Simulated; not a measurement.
# SrCs3Be2F8, r2SCAN: a self-consistent calculation at fixed positions

Program: an electronic-structure code (development build), plane waves with its own PAW datasets. The cell is a known structure type with other elements put in, then strained and with its atoms displaced. It was generated, and needn't be a real material.

## Input

Lengths are in Å, energies in eV and positions fractional. Keys for the starting density, mixing and convergence are left out.

```yaml
crystal:
  lattice:
    - [5.890318, -0.007504, 0.064945]
    - [-2.951657, 5.157966, 0.055798]
    - [0.084535, 0.13267, 7.766036]
  atoms:
    - { symbol: Sr, position: [0.994796, 0.998379, 0.001875] }
    - { symbol: Cs, position: [0.999196, 0.003718, 0.501337] }
    - { symbol: Cs, position: [0.333955, 0.665172, 0.145222] }
    - { symbol: Cs, position: [0.664353, 0.337442, 0.851057] }
    - { symbol: Be, position: [0.332093, 0.668637, 0.747021] }
    - { symbol: Be, position: [0.666005, 0.333555, 0.253167] }
    - { symbol: F, position: [0.333932, 0.663548, 0.53915] }
    - { symbol: F, position: [0.670208, 0.333414, 0.460374] }
    - { symbol: F, position: [0.18654, 0.811377, 0.827589] }
    - { symbol: F, position: [0.186775, 0.377541, 0.82543] }
    - { symbol: F, position: [0.620383, 0.806422, 0.828676] }
    - { symbol: F, position: [0.809556, 0.190682, 0.17358] }
    - { symbol: F, position: [0.381904, 0.191475, 0.17956] }
    - { symbol: F, position: [0.816542, 0.622066, 0.17168] }
kpoints:
  mp_grid: { grid: [4, 4, 3], shift: [0.5, 0.0, 0.0] }
magnetization:
  spin_polarized: false
scf:
  occupations: { method: gaussian, width: 0.0994 }
  lower_state_search: "off"
hamiltonian:
  pseudopotentials: { kind: paw }
  xc: r2scan
basis:
  ecutwfc: 500
```

## Result

- Free energy: -27297.1089 eV per cell, -1949.7935 eV per atom (its zero depends on the PAW datasets)
- Energy extrapolated to zero smearing: -27297.0955 eV per cell
- Valence electrons: 97
- k-points at the start of the run: 24
- Spin: not polarised

Electrons near each atom are the smooth valence density's integral over a sphere (radii in Å: Sr 1.40, Cs 1.40, Be 1.31, F 0.96). The spheres may overlap, only waves up to 11 Å⁻¹ are summed, and the values aren't ionic charges.

| Atom | Electrons |
|---|---|
| Sr 1 | 8.22 |
| Cs 2 | 6.69 |
| Cs 3 | 6.76 |
| Cs 4 | 6.76 |
| Be 5 | 4.71 |
| Be 6 | 5.00 |
| F 7 | 6.74 |
| F 8 | 6.74 |
| F 9 | 6.80 |
| F 10 | 6.81 |
| F 11 | 6.80 |
| F 12 | 6.81 |
| F 13 | 6.80 |
| F 14 | 6.81 |

Long-wave Fourier components of the smooth valence density, as its integral over the cell times exp(-iG·r), in electrons:

| h k l | d, Å | Re | Im |
|---|---|---|---|
| 0 0 1 | 7.761 | 15.4 | -0.09 |
| 0 1 0 | 5.152 | -0.69 | -0.09 |
| 1 -1 0 | 5.120 | -0.08 | 0.08 |
| 1 0 0 | 5.106 | 0.05 | 0.39 |
| 0 1 1 | 4.362 | -5.90 | 0.50 |
| 1 0 1 | 4.338 | 14.9 | 0.38 |
| 1 -1 1 | 4.278 | -5.57 | 0.39 |
| 1 -1 -1 | 4.270 | 14.9 | -0.55 |
| 0 1 -1 | 4.226 | 15.0 | 0.94 |
| 1 0 -1 | 4.197 | -5.43 | 0.22 |
| 0 0 2 | 3.881 | -3.66 | 0.06 |
| 0 1 2 | 3.152 | 3.72 | 0.76 |
| 1 0 2 | 3.145 | 5.29 | 0.13 |
| 1 -1 2 | 3.096 | 3.54 | 1.04 |

This state isn't known to be the ground state.
